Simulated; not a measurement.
# CdN2Br2, PBE +U: a self-consistent calculation at fixed positions

Program: an electronic-structure code (development build), plane waves with its own PAW datasets. The cell is strained, with displaced atoms. It was generated, and needn't be a real material.

## Input

Lengths are in Å, energies in eV and positions fractional. Keys for the starting density, mixing and convergence are left out.

```yaml
crystal:
  lattice:
    - [-4.162954, -0.00589, 0.004295]
    - [-0.010542, -4.286706, 4.299388]
    - [0.001651, 4.297334, 4.310017]
  atoms:
    - { symbol: Cd, position: [0.969193, 0.0088, 0.984289] }
    - { symbol: "N", position: [0.97085, 0.734717, 0.245343] }
    - { symbol: "N", position: [0.962176, 0.209794, 0.734798] }
    - { symbol: Br, position: [0.485897, 0.229254, 0.228485] }
    - { symbol: Br, position: [0.489225, 0.776817, 0.768631] }
kpoints:
  mp_grid: { grid: [4, 3, 3], shift: [0.0, 0.5, 0.5] }
magnetization:
  spin_polarized: false
scf:
  occupations: { method: cold, width: 0.0251 }
  lower_state_search: "off"
hamiltonian:
  pseudopotentials: { kind: paw }
  xc: pbe
  hubbard:
    projectors: all-electron-ortho-atomic
    sites: [{ species: Br, l: p, u_eff: 4.65 }]
basis:
  ecutwfc: 420
```

## Result

- Free energy: -14574.4241 eV per cell, -2914.8848 eV per atom (its zero depends on the PAW datasets)
- Energy extrapolated to zero smearing: -14574.4233 eV per cell
- Valence electrons: 44
- k-points at the start of the run: 19
- Spin: not polarised

Electrons near each atom are the smooth valence density's integral over a sphere (radii in Å: Cd 1.40, N 1.02, Br 1.40). The spheres may overlap, only waves up to 11 Å⁻¹ are summed, and the values aren't ionic charges.

| Atom | Electrons |
|---|---|
| Cd 1 | 18.80 |
| N 2 | 4.06 |
| N 3 | 4.23 |
| Br 4 | 5.98 |
| Br 5 | 5.98 |

Eigenvalues of the Hubbard occupation matrices (for one spin):

- Br 4 4p: 0.87 0.90 0.97
- Br 5 4p: 0.86 0.92 0.95

Long-wave Fourier components of the smooth valence density, as its integral over the cell times exp(-iG·r), in electrons:

| h k l | d, Å | Re | Im |
|---|---|---|---|
| 0 0 1 | 6.086 | 18.7 | 1.74 |
| 0 1 0 | 6.071 | 20.0 | -0.94 |
| 0 1 1 | 4.305 | 14.8 | 2.65 |
| 0 1 -1 | 4.292 | 17.0 | -3.58 |
| 1 0 0 | 4.163 | 14.2 | 3.99 |
| 1 1 0 | 3.439 | 13.9 | 2.14 |
| 1 0 -1 | 3.437 | 13.5 | 1.24 |
| 1 0 1 | 3.435 | 12.4 | 3.99 |
| 1 -1 0 | 3.428 | 13.3 | 3.49 |
| 0 0 2 | 3.043 | 1.42 | 1.76 |
| 0 2 0 | 3.036 | 2.05 | -3.42 |
| 1 1 1 | 2.996 | 24.1 | 6.25 |
| 1 1 -1 | 2.993 | 1.78 | -1.72 |
| 1 -1 -1 | 2.989 | 25.0 | 2.30 |

This state isn't known to be the ground state.
